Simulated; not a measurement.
# Cr2Te2Co2, a composed functional: a self-consistent calculation at fixed positions

Program: an electronic-structure code (development build), plane waves with its own PAW datasets. The cell is a known structure type with other elements put in, at an estimated volume. It was generated, and needn't be a real material.

## Input

Lengths are in Å, energies in eV and positions fractional. Keys for the starting density, mixing and convergence are left out.

```yaml
crystal:
  lattice:
    - [5.195033, 0.0, 0.0]
    - [0.0, 5.005589, 0.0]
    - [0.0, 0.0, 8.761961]
  atoms:
    - { symbol: Cr, position: [0.0, 0.0, 0.5498] }
    - { symbol: Cr, position: [0.5, 0.5, 0.4502] }
    - { symbol: Te, position: [0.0, 0.0, 0.0127] }
    - { symbol: Te, position: [0.5, 0.5, 0.9873] }
    - { symbol: Co, position: [0.0, 0.5, 0.2725] }
    - { symbol: Co, position: [0.5, 0.0, 0.7275] }
kpoints:
  mp_grid: { grid: [4, 4, 2], shift: [0.5, 0.5, 0.5] }
magnetization:
  spin_polarized: false
scf:
  occupations: { method: fermi_dirac }
  lower_state_search: "off"
hamiltonian:
  pseudopotentials: { kind: paw }
  xc: { exchange: rpw86, correlation: pbe }
basis:
  ecutwfc: 420
```

## Result

- Free energy: -31154.6665 eV per cell, -5192.4444 eV per atom (its zero depends on the PAW datasets)
- Energy extrapolated to zero smearing: -31154.2190 eV per cell
- Valence electrons: 94
- k-points at the start of the run: 4
- Spin: not polarised

Electrons near each atom are the smooth valence density's integral over a sphere (radii in Å: Cr 1.40, Te 1.40, Co 1.39). The spheres may overlap, only waves up to 11 Å⁻¹ are summed, and the values aren't ionic charges.

| Atom | Electrons |
|---|---|
| Cr 1 | 12.51 |
| Cr 2 | 12.51 |
| Te 3 | 13.79 |
| Te 4 | 13.79 |
| Co 5 | 15.85 |
| Co 6 | 15.85 |

Long-wave Fourier components of the smooth valence density, as its integral over the cell times exp(-iG·r), in electrons:

| h k l | d, Å | Re | Im |
|---|---|---|---|
| 0 0 1 | 8.762 | -0.13 | 0.00 |
| 1 0 1 | 4.469 | 0.00 | -23.9 |
| 1 0 -1 | 4.469 | 0.00 | 23.9 |
| 0 0 2 | 4.381 | 14.1 | 0.00 |
| 0 1 1 | 4.346 | 0.00 | 33.6 |
| 0 1 -1 | 4.346 | 0.00 | -33.6 |
| 1 1 0 | 3.605 | 14.8 | 0.00 |
| 1 -1 0 | 3.605 | 14.8 | 0.00 |
| 1 0 2 | 3.349 | 0.00 | -7.24 |
| 1 0 -2 | 3.349 | 0.00 | 7.24 |
| 1 1 1 | 3.333 | 5.29 | 0.00 |
| 1 1 -1 | 3.333 | 5.29 | 0.00 |
| 1 -1 1 | 3.333 | 5.29 | 0.00 |
| 1 -1 -1 | 3.333 | 5.29 | 0.00 |

This state isn't known to be the ground state.
